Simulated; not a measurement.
# Sn4O2Be4, a composed functional: a self-consistent calculation at fixed positions

Program: an electronic-structure code (development build), plane waves with its own PAW datasets. The cell is a known structure type with other elements put in, at an estimated volume, with no exact symmetry. It was generated, and needn't be a real material.

## Input

Lengths are in Å, energies in eV and positions fractional. Keys for the starting density, mixing and convergence are left out.

```yaml
crystal:
  lattice:
    - [3.91170356, 0.00947961, -0.02177914]
    - [0.00947961, 3.90840441, -0.02999929]
    - [-0.05374287, -0.0740269, 9.30697896]
  atoms:
    - { symbol: Sn, position: [0.252966, 0.230939, 0.372103] }
    - { symbol: Sn, position: [0.771928, 0.748896, 0.61776] }
    - { symbol: O, position: [0.25686, 0.225009, 0.74958] }
    - { symbol: O, position: [0.730708, 0.763184, 0.237486] }
    - { symbol: Be, position: [0.196654, 0.248686, 0.111285] }
    - { symbol: Be, position: [0.765875, 0.744357, 0.903779] }
    - { symbol: Sn, position: [0.812945, 0.184313, 0.964565] }
    - { symbol: Sn, position: [0.201017, 0.723058, 0.017534] }
    - { symbol: Be, position: [0.788794, 0.302468, 0.496551] }
    - { symbol: Be, position: [0.251696, 0.707795, 0.506283] }
kpoints:
  mp_grid: { grid: [5, 5, 2], shift: [0.5, 0.0, 0.5] }
magnetization:
  spin_polarized: false
scf:
  occupations: { method: fermi_dirac }
  lower_state_search: "off"
hamiltonian:
  pseudopotentials: { kind: paw }
  xc: { exchange: r2scan, correlation: pbesol }
total_charge: -2
basis:
  ecutwfc: 500
```

## Result

- Free energy: -25663.7465 eV per cell, -2566.3747 eV per atom (its zero depends on the PAW datasets)
- Energy extrapolated to zero smearing: -25663.6679 eV per cell
- Valence electrons: 78
- k-points at the start of the run: 25
- Spin: not polarised

Electrons near each atom are the smooth valence density's integral over a sphere (radii in Å: Sn 1.40, O 0.95, Be 1.31). The spheres may overlap, only waves up to 11 Å⁻¹ are summed, and the values aren't ionic charges.

| Atom | Electrons |
|---|---|
| Sn 1 | 12.67 |
| Sn 2 | 12.74 |
| O 3 | 5.51 |
| O 4 | 5.50 |
| Be 5 | 3.00 |
| Be 6 | 3.63 |
| Sn 7 | 13.22 |
| Sn 8 | 13.16 |
| Be 9 | 2.62 |
| Be 10 | 2.55 |

Long-wave Fourier components of the smooth valence density, as its integral over the cell times exp(-iG·r), in electrons:

| h k l | d, Å | Re | Im |
|---|---|---|---|
| 0 0 1 | 9.306 | 6.70 | 0.77 |
| 0 0 2 | 4.653 | 13.2 | 1.37 |
| 1 0 0 | 3.912 | 7.83 | -0.42 |
| 0 1 0 | 3.908 | 3.99 | 0.88 |
| 0 1 -1 | 3.623 | 3.36 | 0.33 |
| 1 0 -1 | 3.620 | 12.7 | -1.99 |
| 1 0 1 | 3.591 | -1.43 | 1.42 |
| 0 1 1 | 3.583 | 0.57 | 1.38 |
| 0 0 3 | 3.102 | 22.9 | 3.63 |
| 0 1 -2 | 3.016 | -20.6 | -0.39 |
| 1 0 -2 | 3.011 | -4.10 | 0.97 |
| 1 0 2 | 2.978 | 16.8 | -0.03 |
| 0 1 2 | 2.970 | 20.6 | 5.02 |
| 1 1 0 | 2.771 | -9.58 | 2.95 |

This state isn't known to be the ground state.
